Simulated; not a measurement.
# Bi2O6Al2, r2SCAN with spin-orbit coupling: a self-consistent calculation at fixed positions

Program: an electronic-structure code (development build), plane waves with its own PAW datasets. The cell matches entry 4002369 of the Crystallography Open Database, at 1.011 times its volume per atom.

## Input

Lengths are in Å, energies in eV and positions fractional. Keys for the starting density, mixing and convergence are left out.

```yaml
crystal:
  lattice:
    - [2.697336, 4.671918, 0.0]
    - [-2.697336, 4.671918, 0.0]
    - [0.0, -3.114612, 4.480406]
  atoms:
    - { symbol: Bi, position: [0.0, 0.0, 0.0] }
    - { symbol: Bi, position: [0.5, 0.5, 0.5] }
    - { symbol: O, position: [0.4907, 0.4354, 0.8743] }
    - { symbol: O, position: [0.9482, 0.4907, 0.8743] }
    - { symbol: O, position: [0.4354, 0.9482, 0.8743] }
    - { symbol: O, position: [0.4482, 0.9354, 0.3743] }
    - { symbol: O, position: [0.9354, 0.9907, 0.3743] }
    - { symbol: O, position: [0.9907, 0.4482, 0.3743] }
    - { symbol: Al, position: [0.2222, 0.2222, 0.6666] }
    - { symbol: Al, position: [0.7222, 0.7222, 0.1666] }
kpoints:
  mp_grid: { grid: [4, 4, 4], shift: [0.0, 0.0, 0.0] }
magnetization:
  noncollinear: true
  spin_orbit: true
scf:
  occupations: { method: fermi_dirac }
hamiltonian:
  pseudopotentials: { kind: paw_fr }
  xc: r2scan
basis:
  ecutwfc: 500
```

## Result

- Free energy: -29252.6917 eV per cell, -2925.2692 eV per atom (its zero depends on the PAW datasets)
- Energy extrapolated to zero smearing: -29252.6917 eV per cell
- Valence electrons: 72
- k-points at the start of the run: 13
- Spin: spinor wavefunctions, with every site's spin moment under 0.01 μB

Electrons near each atom are the smooth valence density's integral over a sphere (radii in Å: Bi 1.40, O 0.95, Al 1.40). The spheres may overlap, only waves up to 11 Å⁻¹ are summed, and the values aren't ionic charges.

| Atom | Electrons |
|---|---|
| Bi 1 | 12.68 |
| Bi 2 | 12.68 |
| O 3 | 5.80 |
| O 4 | 5.80 |
| O 5 | 5.80 |
| O 6 | 5.80 |
| O 7 | 5.80 |
| O 8 | 5.80 |
| Al 9 | 3.66 |
| Al 10 | 3.66 |

Long-wave Fourier components of the smooth valence density, as its integral over the cell times exp(-iG·r), in electrons:

| h k l | d, Å | Re | Im |
|---|---|---|---|
| 1 1 0 | 3.836 | 9.62 | -6.66 |
| 0 1 -1 | 3.836 | 9.62 | 6.66 |
| 1 0 -1 | 3.836 | 9.62 | 6.66 |
| 0 1 1 | 2.728 | 9.55 | -6.18 |
| 1 0 1 | 2.728 | 9.55 | -6.18 |
| 1 1 -2 | 2.728 | 9.55 | 6.18 |
| 1 2 -1 | 2.697 | 5.80 | 0.00 |
| 1 -1 0 | 2.697 | 5.80 | 0.00 |
| 2 1 -1 | 2.697 | 5.80 | 0.00 |
| 1 2 0 | 2.311 | 3.60 | -3.52 |
| 1 2 -2 | 2.311 | -3.60 | -3.52 |
| 1 -1 1 | 2.311 | 3.60 | -3.52 |
| 1 -1 -1 | 2.311 | -3.60 | -3.52 |
| 2 1 0 | 2.311 | -3.60 | 3.52 |

This state isn't known to be the ground state.
